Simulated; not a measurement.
# SnRb2Br6, LDA with spin-orbit coupling: a self-consistent calculation at fixed positions

Program: an electronic-structure code (development build), plane waves with its own PAW datasets. The cell is a known structure type with other elements put in, at an estimated volume. It was generated, and needn't be a real material.

## Input

Lengths are in Å, energies in eV and positions fractional. Keys for the starting density, mixing and convergence are left out.

```yaml
crystal:
  lattice:
    - [0.0, 5.138636, 5.138636]
    - [5.138636, 0.0, 5.138636]
    - [5.138636, 5.138636, 0.0]
  atoms:
    - { symbol: Sn, position: [0.5, 0.5, 0.5] }
    - { symbol: Rb, position: [0.75, 0.75, 0.75] }
    - { symbol: Rb, position: [0.25, 0.25, 0.25] }
    - { symbol: Br, position: [0.25833, 0.74167, 0.74167] }
    - { symbol: Br, position: [0.74167, 0.25833, 0.74167] }
    - { symbol: Br, position: [0.74167, 0.25833, 0.25833] }
    - { symbol: Br, position: [0.25833, 0.74167, 0.25833] }
    - { symbol: Br, position: [0.74167, 0.74167, 0.25833] }
    - { symbol: Br, position: [0.25833, 0.25833, 0.74167] }
kpoints:
  mp_grid: { grid: [3, 3, 3], shift: [0.0, 0.0, 0.0] }
magnetization:
  noncollinear: true
  spin_orbit: true
scf:
  occupations: { method: fermi_dirac }
hamiltonian:
  pseudopotentials: { kind: paw_fr }
  xc: lda
basis:
  ecutwfc: 420
```

## Result

- Free energy: -28399.6331 eV per cell, -3155.5148 eV per atom (its zero depends on the PAW datasets)
- Energy extrapolated to zero smearing: -28399.6331 eV per cell
- Valence electrons: 74
- k-points at the start of the run: 4
- Spin: spinor wavefunctions, with every site's spin moment under 0.01 μB

Electrons near each atom are the smooth valence density's integral over a sphere (radii in Å: Sn 1.40, Rb 1.40, Br 1.40). The spheres may overlap, only waves up to 11 Å⁻¹ are summed, and the values aren't ionic charges.

| Atom | Electrons |
|---|---|
| Sn 1 | 12.58 |
| Rb 2 | 7.43 |
| Rb 3 | 7.43 |
| Br 4 | 6.13 |
| Br 5 | 6.13 |
| Br 6 | 6.13 |
| Br 7 | 6.13 |
| Br 8 | 6.13 |
| Br 9 | 6.13 |

Long-wave Fourier components of the smooth valence density, as its integral over the cell times exp(-iG·r), in electrons:

| h k l | d, Å | Re | Im |
|---|---|---|---|
| 0 0 1 | 5.934 | -13.5 | 0.00 |
| 0 1 0 | 5.934 | -13.5 | 0.00 |
| 1 0 0 | 5.934 | -13.5 | 0.00 |
| 1 1 1 | 5.934 | -13.5 | 0.00 |
| 0 1 1 | 5.139 | 8.40 | 0.00 |
| 1 0 1 | 5.139 | 8.40 | 0.00 |
| 1 1 0 | 5.139 | 8.40 | 0.00 |
| 0 1 -1 | 3.634 | 11.8 | 0.00 |
| 1 0 -1 | 3.634 | 11.8 | 0.00 |
| 1 1 2 | 3.634 | 11.8 | 0.00 |
| 1 2 1 | 3.634 | 11.8 | 0.00 |
| 1 -1 0 | 3.634 | 11.8 | 0.00 |
| 2 1 1 | 3.634 | 11.8 | 0.00 |
| 0 1 2 | 3.099 | -7.97 | 0.00 |

This state isn't known to be the ground state.
